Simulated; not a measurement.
# Ni4O4H4F4, r2SCAN: a self-consistent calculation at fixed positions

Program: an electronic-structure code (development build), plane waves with its own PAW datasets. The cell is a known structure type with other elements put in, at an estimated volume. It was generated, and needn't be a real material.

## Input

Lengths are in Å, energies in eV and positions fractional. Keys for the starting density, mixing and convergence are left out.

```yaml
crystal:
  lattice:
    - [10.03801091, 0.0, 0.0]
    - [0.0, 3.05468419, 0.0]
    - [0.0, 0.0, 4.62888865]
  atoms:
    - { symbol: Ni, position: [0.13816, 0.75, 0.5313] }
    - { symbol: Ni, position: [0.36184, 0.25, 0.0313] }
    - { symbol: Ni, position: [0.63816, 0.75, 0.9687] }
    - { symbol: Ni, position: [0.86184, 0.25, 0.4687] }
    - { symbol: O, position: [0.449, 0.75, 0.787] }
    - { symbol: O, position: [0.051, 0.25, 0.287] }
    - { symbol: O, position: [0.949, 0.75, 0.713] }
    - { symbol: O, position: [0.551, 0.25, 0.213] }
    - { symbol: H, position: [0.9394, 0.75, 0.9029] }
    - { symbol: H, position: [0.5606, 0.25, 0.4029] }
    - { symbol: H, position: [0.4394, 0.75, 0.5971] }
    - { symbol: H, position: [0.0606, 0.25, 0.0971] }
    - { symbol: F, position: [0.204, 0.25, 0.774] }
    - { symbol: F, position: [0.296, 0.75, 0.274] }
    - { symbol: F, position: [0.704, 0.25, 0.726] }
    - { symbol: F, position: [0.796, 0.75, 0.226] }
kpoints:
  mp_grid: { grid: [2, 6, 4], shift: [0.5, 0.0, 0.5] }
magnetization:
  spin_polarized: false
scf:
  occupations: { method: methfessel_paxton, width: 0.0416 }
  lower_state_search: "off"
hamiltonian:
  pseudopotentials: { kind: paw }
  xc: r2scan
basis:
  ecutwfc: 500
```

## Result

- Free energy: -28953.3917 eV per cell, -1809.5870 eV per atom (its zero depends on the PAW datasets)
- Energy extrapolated to zero smearing: -28953.3922 eV per cell
- Valence electrons: 128
- k-points at the start of the run: 8
- Spin: not polarised

Electrons near each atom are the smooth valence density's integral over a sphere (radii in Å: Ni 1.38, O 0.95, H 0.66, F 0.96). The spheres may overlap, only waves up to 11 Å⁻¹ are summed, and the values aren't ionic charges.

| Atom | Electrons |
|---|---|
| Ni 1 | 17.68 |
| Ni 2 | 17.68 |
| Ni 3 | 17.68 |
| Ni 4 | 17.68 |
| O 5 | 5.94 |
| O 6 | 5.94 |
| O 7 | 5.94 |
| O 8 | 5.94 |
| H 9 | 1.30 |
| H 10 | 1.30 |
| H 11 | 1.30 |
| H 12 | 1.30 |
| F 13 | 6.75 |
| F 14 | 6.75 |
| F 15 | 6.75 |
| F 16 | 6.75 |

Long-wave Fourier components of the smooth valence density, as its integral over the cell times exp(-iG·r), in electrons:

| h k l | d, Å | Re | Im |
|---|---|---|---|
| 2 0 0 | 5.019 | -12.3 | 0.00 |
| 1 0 1 | 4.204 | -40.2 | 0.00 |
| 1 0 -1 | 4.204 | -40.2 | 0.00 |
| 2 0 1 | 3.403 | 11.2 | 0.00 |
| 2 0 -1 | 3.403 | -11.2 | 0.00 |
| 3 0 1 | 2.712 | 39.3 | 0.00 |
| 3 0 -1 | 2.712 | 39.3 | 0.00 |
| 2 1 0 | 2.609 | 27.8 | 0.00 |
| 2 -1 0 | 2.609 | -27.8 | 0.00 |
| 0 1 1 | 2.550 | -6.74 | 0.00 |
| 0 1 -1 | 2.550 | 6.74 | 0.00 |
| 4 0 0 | 2.510 | -34.2 | 0.00 |
| 1 1 1 | 2.471 | -38.7 | 0.00 |
| 1 1 -1 | 2.471 | -38.7 | 0.00 |

This state isn't known to be the ground state.
